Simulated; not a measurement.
# Hf2C, r2SCAN: a self-consistent calculation at fixed positions

Program: an electronic-structure code (development build), plane waves with its own PAW datasets. The cell is a known structure type with other elements put in, at an estimated volume. It was generated, and needn't be a real material.

## Input

Lengths are in Å, energies in eV and positions fractional. Keys for the starting density, mixing and convergence are left out.

```yaml
crystal:
  lattice:
    - [0.0, 3.045274, 0.0]
    - [3.045274, 0.0, 0.0]
    - [1.522637, 1.522637, -5.34847]
  atoms:
    - { symbol: Hf, position: [0.34, 0.34, 0.32] }
    - { symbol: Hf, position: [0.66, 0.66, 0.68] }
    - { symbol: C, position: [0.0, 0.0, 0.0] }
kpoints:
  mp_grid: { grid: [6, 6, 4], shift: [0.0, 0.0, 0.0] }
magnetization:
  spin_polarized: false
scf:
  occupations: { method: fermi_dirac }
  lower_state_search: "off"
hamiltonian:
  pseudopotentials: { kind: paw }
  xc: r2scan
basis:
  ecutwfc: 500
```

## Result

- Free energy: -31715.6070 eV per cell, -10571.8690 eV per atom (its zero depends on the PAW datasets)
- Energy extrapolated to zero smearing: -31715.5796 eV per cell
- Valence electrons: 56
- k-points at the start of the run: 47
- Spin: not polarised

Electrons near each atom are the smooth valence density's integral over a sphere (radii in Å: Hf 1.40, C 1.06). The spheres may overlap, only waves up to 11 Å⁻¹ are summed, and the values aren't ionic charges.

| Atom | Electrons |
|---|---|
| Hf 1 | 24.11 |
| Hf 2 | 24.11 |
| C 3 | 3.36 |

Long-wave Fourier components of the smooth valence density, as its integral over the cell times exp(-iG·r), in electrons:

| h k l | d, Å | Re | Im |
|---|---|---|---|
| 0 0 1 | 5.348 | -15.9 | 0.00 |
| 0 1 0 | 2.929 | -16.0 | 0.00 |
| 0 1 1 | 2.929 | -16.0 | 0.00 |
| 1 0 0 | 2.929 | -16.0 | 0.00 |
| 1 0 1 | 2.929 | -16.0 | 0.00 |
| 0 0 2 | 2.674 | -18.2 | 0.00 |
| 0 1 2 | 2.316 | 29.7 | 0.00 |
| 0 1 -1 | 2.316 | 29.7 | 0.00 |
| 1 0 2 | 2.316 | 29.7 | 0.00 |
| 1 0 -1 | 2.316 | 29.7 | 0.00 |
| 1 1 1 | 2.153 | 27.5 | 0.00 |
| 1 -1 0 | 2.153 | 27.5 | 0.00 |
| 1 1 0 | 1.998 | -9.14 | 0.00 |
| 1 1 2 | 1.998 | -9.14 | 0.00 |

This state isn't known to be the ground state.
